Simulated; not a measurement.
# As6CuCe2, a composed functional: a self-consistent calculation at fixed positions

Program: an electronic-structure code (development build), plane waves with its own PAW datasets. The cell is a known structure type with other elements put in, then strained and with its atoms displaced. It was generated, and needn't be a real material.

## Input

Lengths are in Å, energies in eV and positions fractional. Keys for the starting density, mixing and convergence are left out.

```yaml
crystal:
  lattice:
    - [-4.353169, -0.062963, 0.050345]
    - [-0.06512, -4.334919, 0.038931]
    - [-0.100484, 2.067984, 11.804251]
  atoms:
    - { symbol: As, position: [0.482342, 0.133384, 0.249927] }
    - { symbol: As, position: [0.46239, 0.52077, 0.121372] }
    - { symbol: Cu, position: [0.497284, 0.207358, 0.459638] }
    - { symbol: As, position: [0.97736, 0.294432, 0.561907] }
    - { symbol: As, position: [0.48349, 0.887116, 0.789924] }
    - { symbol: Ce, position: [0.006674, 0.991111, 0.986203] }
    - { symbol: As, position: [0.00117, 0.405369, 0.791578] }
    - { symbol: Ce, position: [0.983936, 0.617407, 0.326996] }
    - { symbol: As, position: [0.496312, 0.751961, 0.562848] }
kpoints:
  mp_grid: { grid: [4, 4, 2], shift: [0.0, 0.5, 0.5] }
magnetization:
  spin_polarized: false
scf:
  occupations: { method: methfessel_paxton, width: 0.0409 }
  lower_state_search: standard
hamiltonian:
  pseudopotentials: { kind: paw }
  xc: { exchange: r2scan, correlation: pbe }
basis:
  ecutwfc: 500
```

## Result

- Free energy: -48995.0862 eV per cell, -5443.8985 eV per atom (its zero depends on the PAW datasets)
- Energy extrapolated to zero smearing: -48995.0868 eV per cell
- Valence electrons: 133
- k-points at the start of the run: 16
- Spin: not polarised

Electrons near each atom are the smooth valence density's integral over a sphere (radii in Å: As 1.40, Cu 1.40, Ce 1.40). The spheres may overlap, only waves up to 11 Å⁻¹ are summed, and the values aren't ionic charges.

| Atom | Electrons |
|---|---|
| As 1 | 14.17 |
| As 2 | 14.05 |
| Cu 3 | 18.72 |
| As 4 | 13.93 |
| As 5 | 13.78 |
| Ce 6 | 9.17 |
| As 7 | 13.79 |
| Ce 8 | 9.20 |
| As 9 | 13.92 |

Long-wave Fourier components of the smooth valence density, as its integral over the cell times exp(-iG·r), in electrons:

| h k l | d, Å | Re | Im |
|---|---|---|---|
| 0 0 1 | 11.820 | -21.1 | 1.12 |
| 0 0 2 | 5.910 | 1.94 | -1.50 |
| 1 0 0 | 4.351 | -26.2 | -3.99 |
| 0 1 0 | 4.275 | -1.83 | -16.7 |
| 0 1 -1 | 4.249 | 8.18 | 12.1 |
| 1 0 1 | 4.113 | 9.23 | 14.5 |
| 1 0 -1 | 4.054 | 13.1 | -22.4 |
| 0 0 3 | 3.940 | -31.9 | -0.90 |
| 0 1 1 | 3.824 | -10.5 | 16.2 |
| 0 1 -2 | 3.770 | -2.91 | -19.9 |
| 1 0 2 | 3.542 | -2.02 | 11.6 |
| 1 0 -2 | 3.467 | 0.64 | -6.78 |
| 0 1 2 | 3.222 | 7.24 | 4.43 |
| 0 1 -3 | 3.168 | 8.08 | 1.68 |

This state isn't known to be the ground state.
